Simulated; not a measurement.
# Rh4Sr2, PBE: a self-consistent calculation at fixed positions

Program: an electronic-structure code (development build), plane waves with its own PAW datasets. The cell is strained, with displaced atoms. It was generated, and needn't be a real material.

## Input

Lengths are in Å, energies in eV and positions fractional. Keys for the starting density, mixing and convergence are left out.

```yaml
crystal:
  lattice:
    - [0.034283, 3.846732, 4.194721]
    - [3.911025, 0.087645, 4.141358]
    - [3.811093, 3.693438, 0.187577]
  atoms:
    - { symbol: Rh, position: [0.618881, 0.656274, 0.611287], spin: 1.0 }
    - { symbol: Rh, position: [0.106015, 0.616287, 0.65815], spin: 1.0 }
    - { symbol: Rh, position: [0.626407, 0.610211, 0.148112], spin: 1.0 }
    - { symbol: Rh, position: [0.6096, 0.092815, 0.643622], spin: 1.0 }
    - { symbol: Sr, position: [0.030446, 0.002386, 0.969174] }
    - { symbol: Sr, position: [0.293329, 0.216333, 0.220677] }
kpoints:
  mp_grid: { grid: [4, 4, 4], shift: [0.5, 0.5, 0.5] }
magnetization:
  spin_polarized: true
scf:
  occupations: { method: gaussian, width: 0.1433 }
hamiltonian:
  pseudopotentials: { kind: paw }
  xc: pbe
basis:
  ecutwfc: 420
```

## Result

- Free energy: -32700.8342 eV per cell, -5450.1390 eV per atom (its zero depends on the PAW datasets)
- Energy extrapolated to zero smearing: -32700.8030 eV per cell
- Valence electrons: 88
- k-points at the start of the run: 32
- Spin: collinear, with every site's spin moment under 0.01 μB

Electrons near each atom are the smooth valence density's integral over a sphere (radii in Å: Rh 1.40, Sr 1.40). The spheres may overlap, only waves up to 11 Å⁻¹ are summed, and the values aren't ionic charges.

| Atom | Electrons |
|---|---|
| Rh 1 | 16.27 |
| Rh 2 | 16.22 |
| Rh 3 | 16.25 |
| Rh 4 | 16.29 |
| Sr 5 | 8.20 |
| Sr 6 | 8.25 |

Long-wave Fourier components of the smooth valence density, as its integral over the cell times exp(-iG·r), in electrons:

| h k l | d, Å | Re | Im |
|---|---|---|---|
| 1 1 1 | 4.583 | -11.8 | -14.2 |
| 1 0 0 | 4.540 | -14.7 | 11.5 |
| 0 1 0 | 4.454 | -8.74 | 15.0 |
| 0 0 1 | 4.305 | -10.3 | 14.5 |
| 1 1 0 | 4.066 | -7.23 | -1.48 |
| 0 1 1 | 3.842 | -3.41 | -1.12 |
| 1 0 1 | 3.721 | 4.36 | 0.40 |
| 1 2 1 | 2.842 | 9.36 | 0.71 |
| 2 1 1 | 2.834 | 7.96 | 0.04 |
| 1 0 -1 | 2.745 | 7.78 | -6.29 |
| 1 -1 0 | 2.698 | 7.09 | -0.88 |
| 0 1 -1 | 2.664 | 7.71 | -6.20 |
| 1 1 2 | 2.648 | 7.34 | 2.04 |
| 2 2 1 | 2.483 | 17.6 | -13.8 |

This state isn't known to be the ground state.
